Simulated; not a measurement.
# FeGa, a composed functional: a self-consistent calculation at fixed positions

Program: an electronic-structure code (development build), plane waves with its own PAW datasets. The cell is a crystal's, with a point defect. It was generated, and needn't be a real material.

## Input

Lengths are in Å, energies in eV and positions fractional. Keys for the starting density, mixing and convergence are left out.

```yaml
crystal:
  lattice:
    - [-0.000182, 2.370319, 2.370919]
    - [2.371663, -0.000244, 2.370981]
    - [2.371083, 2.369802, 0.000335]
  atoms:
    - { symbol: Fe, position: [0.989772, 0.002725, 0.014181] }
    - { symbol: Ga, position: [0.52393, 0.492893, 0.524687] }
kpoints:
  mp_grid: { grid: [7, 7, 7], shift: [0.0, 0.0, 0.0] }
magnetization:
  spin_polarized: false
scf:
  occupations: { method: fermi_dirac }
  lower_state_search: "off"
hamiltonian:
  pseudopotentials: { kind: paw }
  xc:
    exchange: { pbe: { weight: 1.0, kappa: 0.652, mu: 0.2528 } }
    correlation: pbesol
basis:
  ecutwfc: 420
```

## Result

- Free energy: -8293.6838 eV per cell, -4146.8419 eV per atom (its zero depends on the PAW datasets)
- Energy extrapolated to zero smearing: -8293.6161 eV per cell
- Valence electrons: 29
- k-points at the start of the run: 172
- Spin: not polarised

Electrons near each atom are the smooth valence density's integral over a sphere (radii in Å: Fe 1.40, Ga 1.40). The spheres may overlap, only waves up to 11 Å⁻¹ are summed, and the values aren't ionic charges.

| Atom | Electrons |
|---|---|
| Fe 1 | 15.96 |
| Ga 2 | 12.61 |

Long-wave Fourier components of the smooth valence density, as its integral over the cell times exp(-iG·r), in electrons:

| h k l | d, Å | Re | Im |
|---|---|---|---|
| 0 1 0 | 2.738 | 2.25 | -0.58 |
| 1 0 0 | 2.738 | 2.32 | 2.01 |
| 1 1 1 | 2.737 | 2.53 | 1.79 |
| 0 0 1 | 2.737 | 2.30 | 0.37 |
| 0 1 1 | 2.372 | 17.5 | -1.90 |
| 1 1 0 | 2.371 | 17.6 | -0.37 |
| 1 0 1 | 2.370 | 17.2 | -2.60 |
| 1 2 1 | 1.677 | 12.8 | -1.69 |
| 1 -1 0 | 1.677 | 12.8 | -0.59 |
| 1 0 -1 | 1.677 | 12.8 | 1.09 |
| 2 1 1 | 1.676 | 12.4 | -2.23 |
| 1 1 2 | 1.676 | 12.3 | -3.31 |
| 0 1 -1 | 1.676 | 12.8 | 1.68 |
| 0 2 1 | 1.430 | 0.44 | -0.35 |

This state isn't known to be the ground state.
